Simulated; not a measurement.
# CrCaF6, r2SCAN +U: a self-consistent calculation at fixed positions

Program: an electronic-structure code (development build), plane waves with its own PAW datasets. The cell is strained, with displaced atoms. It was generated, and needn't be a real material.

## Input

Lengths are in Å, energies in eV and positions fractional. Keys for the starting density, mixing and convergence are left out.

```yaml
crystal:
  lattice:
    - [2.77782, 4.793001, 0.006155]
    - [-2.764555, 4.785342, 0.020259]
    - [-0.016892, -3.179298, 4.845981]
  atoms:
    - { symbol: Cr, position: [0.980047, 0.012957, 0.991462], spin: -0.43 }
    - { symbol: Ca, position: [0.520915, 0.488135, 0.509875] }
    - { symbol: F, position: [0.223833, 0.637324, 0.759482] }
    - { symbol: F, position: [0.943724, 0.231351, 0.783336] }
    - { symbol: F, position: [0.624552, 0.916799, 0.748885] }
    - { symbol: F, position: [0.767683, 0.371654, 0.211071] }
    - { symbol: F, position: [0.07631, 0.798698, 0.233334] }
    - { symbol: F, position: [0.38592, 0.050677, 0.220686] }
kpoints:
  mp_grid: { grid: [4, 4, 4], shift: [0.0, 0.5, 0.0] }
magnetization:
  spin_polarized: true
scf:
  occupations: { method: fermi_dirac }
  lower_state_search: "off"
hamiltonian:
  pseudopotentials: { kind: paw }
  xc: r2scan
  hubbard:
    projectors: all-electron-ortho-atomic
    sites: [{ species: Cr, l: d, u_eff: 1.88 }]
basis:
  ecutwfc: 500
```

## Result

- Free energy: -10068.9953 eV per cell, -1258.6244 eV per atom (its zero depends on the PAW datasets)
- Valence electrons: 66
- Spin: collinear
- Total spin moment of the cell: about -2.0 μB

Electrons near each atom are the smooth valence density's integral over a sphere (radii in Å: Cr 1.40, Ca 1.40, F 0.96). The spheres may overlap, only waves up to 11 Å⁻¹ are summed, and the values aren't ionic charges. The spin moments are the program's own, from other spheres that don't overlap.

| Atom | Electrons | Spin moment, μB |
|---|---|---|
| Cr 1 | 13.43 | -1.88 |
| Ca 2 | 8.34 | 0.00 |
| F 3 | 6.68 | 0.04 |
| F 4 | 6.69 | 0.03 |
| F 5 | 6.69 | 0.03 |
| F 6 | 6.69 | 0.02 |
| F 7 | 6.67 | 0.05 |
| F 8 | 6.66 | 0.06 |

Eigenvalues of the Hubbard occupation matrices (spin up; spin down):

- Cr 1 3d: 0.10 0.11 0.14 0.25 0.26; 0.34 0.35 0.36 0.96 0.96

Long-wave Fourier components of the smooth valence density, as its integral over the cell times exp(-iG·r), in electrons:

| h k l | d, Å | Re | Im |
|---|---|---|---|
| 0 0 1 | 4.855 | 8.96 | 1.25 |
| 0 1 0 | 4.561 | 9.47 | -0.22 |
| 1 0 0 | 4.559 | 7.80 | 1.87 |
| 1 1 -1 | 4.542 | 8.72 | -0.35 |
| 1 0 -1 | 4.012 | 19.5 | 0.00 |
| 1 1 0 | 4.012 | 20.5 | -1.89 |
| 0 1 -1 | 3.989 | 19.2 | -0.85 |
| 0 1 1 | 2.909 | 12.5 | -3.06 |
| 1 0 1 | 2.899 | 14.0 | 1.64 |
| 1 1 -2 | 2.891 | 12.0 | -0.25 |
| 1 -1 0 | 2.771 | -1.33 | 0.69 |
| 2 1 -1 | 2.770 | -2.92 | 1.72 |
| 1 2 -1 | 2.763 | 1.27 | 1.51 |
| 1 1 1 | 2.495 | 1.38 | -1.69 |

This state isn't known to be the ground state.
